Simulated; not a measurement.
# K2SeCu6, a composed functional: a self-consistent calculation at fixed positions

Program: an electronic-structure code (development build), plane waves with its own PAW datasets. The cell is a known structure type with other elements put in, then strained and with its atoms displaced. It was generated, and needn't be a real material.

## Input

Lengths are in Å, energies in eV and positions fractional. Keys for the starting density, mixing and convergence are left out.

```yaml
crystal:
  lattice:
    - [-0.070557, 4.409511, 4.467473]
    - [4.514526, -0.098085, 4.495001]
    - [4.477611, 4.400125, -0.061171]
  atoms:
    - { symbol: K, position: [0.218089, 0.24177, 0.292763] }
    - { symbol: K, position: [0.681628, 0.762203, 0.791701] }
    - { symbol: Se, position: [0.052495, 0.005011, 0.990275] }
    - { symbol: Cu, position: [0.799449, 0.240152, 0.223939] }
    - { symbol: Cu, position: [0.22472, 0.729973, 0.28578] }
    - { symbol: Cu, position: [0.269112, 0.779462, 0.698709] }
    - { symbol: Cu, position: [0.760366, 0.219636, 0.769977] }
    - { symbol: Cu, position: [0.248689, 0.220662, 0.722752] }
    - { symbol: Cu, position: [0.748724, 0.747432, 0.233241] }
kpoints:
  mp_grid: { grid: [4, 4, 4], shift: [0.0, 0.0, 0.5] }
magnetization:
  spin_polarized: false
scf:
  occupations: { method: fermi_dirac }
  lower_state_search: "off"
hamiltonian:
  pseudopotentials: { kind: paw }
  xc: { exchange: r2scan, correlation: pbe }
basis:
  ecutwfc: 500
```

## Result

- Free energy: -48337.5010 eV per cell, -5370.8334 eV per atom (its zero depends on the PAW datasets)
- Energy extrapolated to zero smearing: -48337.4085 eV per cell
- Valence electrons: 148
- k-points at the start of the run: 32
- Spin: not polarised

Electrons near each atom are the smooth valence density's integral over a sphere (radii in Å: K 1.40, Se 1.40, Cu 1.40). The spheres may overlap, only waves up to 11 Å⁻¹ are summed, and the values aren't ionic charges.

| Atom | Electrons |
|---|---|
| K 1 | 7.98 |
| K 2 | 7.94 |
| Se 3 | 16.32 |
| Cu 4 | 18.49 |
| Cu 5 | 18.50 |
| Cu 6 | 18.29 |
| Cu 7 | 18.29 |
| Cu 8 | 18.99 |
| Cu 9 | 18.21 |

Long-wave Fourier components of the smooth valence density, as its integral over the cell times exp(-iG·r), in electrons:

| h k l | d, Å | Re | Im |
|---|---|---|---|
| 0 1 0 | 5.258 | 22.9 | -0.19 |
| 1 0 0 | 5.214 | 18.5 | -5.49 |
| 0 0 1 | 5.200 | 8.11 | 0.32 |
| 1 1 1 | 5.106 | 16.9 | -2.96 |
| 0 1 1 | 4.530 | 33.3 | 5.28 |
| 1 1 0 | 4.511 | 31.3 | -14.6 |
| 1 0 1 | 4.452 | 32.4 | 5.91 |
| 1 -1 0 | 3.214 | -7.95 | 5.06 |
| 1 0 -1 | 3.209 | -8.39 | 25.1 |
| 0 1 -1 | 3.201 | -8.61 | -16.0 |
| 1 2 1 | 3.184 | -6.57 | -4.95 |
| 1 1 2 | 3.138 | -9.87 | 4.20 |
| 2 1 1 | 3.138 | -10.7 | -20.1 |
| 1 -1 -1 | 2.745 | 9.56 | -0.05 |

This state isn't known to be the ground state.
